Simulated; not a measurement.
# Ni4Dy4Nb4, PBE: a self-consistent calculation at fixed positions

Program: an electronic-structure code (development build), plane waves with its own PAW datasets. The cell is a known structure type with other elements put in, at an estimated volume. It was generated, and needn't be a real material.

## Input

Lengths are in Å, energies in eV and positions fractional. Keys for the starting density, mixing and convergence are left out.

```yaml
crystal:
  lattice:
    - [6.688858, 0.0, 0.0]
    - [0.0, 4.185585, 0.0]
    - [0.0, 0.0, 7.195148]
  atoms:
    - { symbol: Ni, position: [0.199, 0.25, 0.09] }
    - { symbol: Ni, position: [0.301, 0.75, 0.59] }
    - { symbol: Ni, position: [0.699, 0.25, 0.41] }
    - { symbol: Ni, position: [0.801, 0.75, 0.91] }
    - { symbol: Dy, position: [0.0, 0.25, 0.7] }
    - { symbol: Dy, position: [0.5, 0.75, 0.2] }
    - { symbol: Dy, position: [0.5, 0.25, 0.8] }
    - { symbol: Dy, position: [0.0, 0.75, 0.3] }
    - { symbol: Nb, position: [0.301, 0.25, 0.41] }
    - { symbol: Nb, position: [0.199, 0.75, 0.91] }
    - { symbol: Nb, position: [0.801, 0.25, 0.09] }
    - { symbol: Nb, position: [0.699, 0.75, 0.59] }
kpoints:
  mp_grid: { grid: [3, 4, 3], shift: [0.5, 0.0, 0.0] }
magnetization:
  spin_polarized: false
scf:
  occupations: { method: fermi_dirac, width: 0.0386 }
  lower_state_search: "off"
hamiltonian:
  pseudopotentials: { kind: paw }
  xc: pbe
basis:
  ecutwfc: 420
```

## Result

- Free energy: -83972.1780 eV per cell, -6997.6815 eV per atom (its zero depends on the PAW datasets)
- Energy extrapolated to zero smearing: -83971.8424 eV per cell
- Valence electrons: 204
- k-points at the start of the run: 12
- Spin: not polarised

Electrons near each atom are the smooth valence density's integral over a sphere (radii in Å: Ni 1.38, Dy 1.40, Nb 1.40). The spheres may overlap, only waves up to 11 Å⁻¹ are summed, and the values aren't ionic charges.

| Atom | Electrons |
|---|---|
| Ni 1 | 18.11 |
| Ni 2 | 18.11 |
| Ni 3 | 18.11 |
| Ni 4 | 18.11 |
| Dy 5 | 18.19 |
| Dy 6 | 18.19 |
| Dy 7 | 18.19 |
| Dy 8 | 18.19 |
| Nb 9 | 11.62 |
| Nb 10 | 11.62 |
| Nb 11 | 11.62 |
| Nb 12 | 11.62 |

Long-wave Fourier components of the smooth valence density, as its integral over the cell times exp(-iG·r), in electrons:

| h k l | d, Å | Re | Im |
|---|---|---|---|
| 1 0 1 | 4.899 | 7.44 | 0.00 |
| 1 0 -1 | 4.899 | 7.44 | 0.00 |
| 0 1 1 | 3.618 | 5.29 | 0.00 |
| 0 1 -1 | 3.618 | -5.29 | 0.00 |
| 0 0 2 | 3.598 | -7.29 | 0.00 |
| 2 0 0 | 3.344 | -15.8 | 0.00 |
| 1 1 1 | 3.182 | -21.7 | 0.00 |
| 1 1 -1 | 3.182 | -21.7 | 0.00 |
| 1 -1 1 | 3.182 | 21.7 | 0.00 |
| 1 -1 -1 | 3.182 | 21.7 | 0.00 |
| 1 0 2 | 3.168 | -23.3 | 0.00 |
| 1 0 -2 | 3.168 | 23.3 | 0.00 |
| 2 0 1 | 3.033 | -8.63 | 0.00 |
| 2 0 -1 | 3.033 | 8.63 | 0.00 |

This state isn't known to be the ground state.
